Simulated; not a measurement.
# Ca2O4H4, a composed functional: a self-consistent calculation at fixed positions

Program: an electronic-structure code (development build), plane waves with its own PAW datasets. The cell is disordered. It was generated, and needn't be a real material.

## Input

Lengths are in Å, energies in eV and positions fractional. Keys for the starting density, mixing and convergence are left out.

```yaml
crystal:
  lattice:
    - [5.345042, -0.36663, 0.420438]
    - [0.475808, 5.014681, -0.410704]
    - [0.180708, -0.317197, 4.376046]
  atoms:
    - { symbol: Ca, position: [0.46627, 0.025637, 0.484358] }
    - { symbol: Ca, position: [0.984069, 0.608122, 0.249048] }
    - { symbol: O, position: [0.743519, 0.413264, 0.735352] }
    - { symbol: O, position: [0.600294, 0.740192, 0.94716] }
    - { symbol: O, position: [0.058295, 0.909356, 0.812541] }
    - { symbol: O, position: [0.293251, 0.212837, 0.042662] }
    - { symbol: H, position: [0.4388, 0.481336, 0.976887] }
    - { symbol: H, position: [0.79255, 0.863615, 0.717638] }
    - { symbol: H, position: [0.369645, 0.484178, 0.433277] }
    - { symbol: H, position: [0.576593, 0.422268, 0.208947] }
kpoints:
  mp_grid: { grid: [4, 4, 4], shift: [0.0, 0.0, 0.0] }
magnetization:
  spin_polarized: false
scf:
  occupations: { method: fermi_dirac }
  lower_state_search: "off"
hamiltonian:
  pseudopotentials: { kind: paw }
  xc: { exchange: { rpw86: 0.67, slater: 0.33 }, correlation: lda }
basis:
  ecutwfc: 420
```

## Result

- Free energy: -6007.2684 eV per cell, -600.7268 eV per atom (its zero depends on the PAW datasets)
- Energy extrapolated to zero smearing: -6007.1869 eV per cell
- Valence electrons: 48
- k-points at the start of the run: 36
- Spin: not polarised

Electrons near each atom are the smooth valence density's integral over a sphere (radii in Å: Ca 1.40, O 0.95, H 0.66). The spheres may overlap, only waves up to 11 Å⁻¹ are summed, and the values aren't ionic charges.

| Atom | Electrons |
|---|---|
| Ca 1 | 8.36 |
| Ca 2 | 8.34 |
| O 3 | 5.38 |
| O 4 | 5.44 |
| O 5 | 5.41 |
| O 6 | 5.45 |
| H 7 | 0.48 |
| H 8 | 0.54 |
| H 9 | 0.56 |
| H 10 | 0.51 |

Long-wave Fourier components of the smooth valence density, as its integral over the cell times exp(-iG·r), in electrons:

| h k l | d, Å | Re | Im |
|---|---|---|---|
| 1 0 0 | 5.329 | -2.64 | 0.69 |
| 0 1 0 | 4.994 | 0.67 | 3.72 |
| 0 0 1 | 4.306 | 4.62 | 2.54 |
| 1 1 0 | 3.716 | -10.7 | -2.37 |
| 1 0 1 | 3.581 | -2.63 | -3.04 |
| 1 -1 0 | 3.575 | -0.39 | -13.3 |
| 0 1 -1 | 3.539 | -3.80 | -2.84 |
| 1 0 -1 | 3.157 | 7.55 | 0.03 |
| 1 -1 1 | 3.060 | 13.8 | 6.47 |
| 0 1 1 | 3.040 | -2.85 | 6.19 |
| 1 1 -1 | 2.848 | -5.99 | -13.3 |
| 1 1 1 | 2.781 | 6.97 | 8.17 |
| 2 0 0 | 2.664 | 6.74 | -0.87 |
| 1 -1 -1 | 2.520 | 10.2 | -2.15 |

This state isn't known to be the ground state.
